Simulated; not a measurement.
# Co2O6BaPr, PBE: a self-consistent calculation at fixed positions

Program: an electronic-structure code (development build), plane waves with its own PAW datasets. The cell matches entry 1532088 of the Crystallography Open Database, at 1.050 times its volume per atom.

## Input

Lengths are in Å, energies in eV and positions fractional. Keys for the starting density, mixing and convergence are left out.

```yaml
crystal:
  lattice:
    - [3.970893, 0.0, 0.0]
    - [0.0, 3.970893, 0.0]
    - [0.0, 0.0, 7.75402]
  atoms:
    - { symbol: Co, position: [0.5, 0.5, 0.25] }
    - { symbol: Co, position: [0.5, 0.5, 0.75] }
    - { symbol: O, position: [0.5, 0.0, 0.2217] }
    - { symbol: O, position: [0.0, 0.5, 0.2217] }
    - { symbol: O, position: [0.5, 0.0, 0.7783] }
    - { symbol: O, position: [0.0, 0.5, 0.7783] }
    - { symbol: Ba, position: [0.0, 0.0, 0.0] }
    - { symbol: Pr, position: [0.0, 0.0, 0.5] }
    - { symbol: O, position: [0.5, 0.5, 0.0] }
    - { symbol: O, position: [0.5, 0.5, 0.5] }
kpoints:
  mp_grid: { grid: [5, 5, 3], shift: [0.0, 0.0, 0.0] }
magnetization:
  spin_polarized: false
scf:
  occupations: { method: fermi_dirac }
  lower_state_search: "off"
hamiltonian:
  pseudopotentials: { kind: paw }
  xc: pbe
basis:
  ecutwfc: 420
```

## Result

- Free energy: -26541.9596 eV per cell, -2654.1960 eV per atom (its zero depends on the PAW datasets)
- Energy extrapolated to zero smearing: -26541.5690 eV per cell
- Valence electrons: 93
- k-points at the start of the run: 12
- Spin: not polarised

Electrons near each atom are the smooth valence density's integral over a sphere (radii in Å: Co 1.39, O 0.95, Ba 1.40, Pr 1.40). The spheres may overlap, only waves up to 11 Å⁻¹ are summed, and the values aren't ionic charges.

| Atom | Electrons |
|---|---|
| Co 1 | 17.24 |
| Co 2 | 17.24 |
| O 3 | 5.59 |
| O 4 | 5.59 |
| O 5 | 5.59 |
| O 6 | 5.59 |
| Ba 7 | 7.52 |
| Pr 8 | 10.15 |
| O 9 | 5.59 |
| O 10 | 5.62 |

Long-wave Fourier components of the smooth valence density, as its integral over the cell times exp(-iG·r), in electrons:

| h k l | d, Å | Re | Im |
|---|---|---|---|
| 0 0 1 | 7.754 | 1.46 | 0.00 |
| 0 1 0 | 3.971 | -25.2 | 0.00 |
| 1 0 0 | 3.971 | -25.2 | 0.00 |
| 0 0 2 | 3.877 | -24.0 | 0.00 |
| 0 1 1 | 3.534 | -2.18 | 0.00 |
| 0 1 -1 | 3.534 | -2.18 | 0.00 |
| 1 0 1 | 3.534 | -2.18 | 0.00 |
| 1 0 -1 | 3.534 | -2.18 | 0.00 |
| 1 1 0 | 2.808 | 23.5 | 0.00 |
| 1 -1 0 | 2.808 | 23.5 | 0.00 |
| 0 1 2 | 2.774 | 23.3 | 0.00 |
| 0 1 -2 | 2.774 | 23.3 | 0.00 |
| 1 0 2 | 2.774 | 23.3 | 0.00 |
| 1 0 -2 | 2.774 | 23.3 | 0.00 |

This state isn't known to be the ground state.
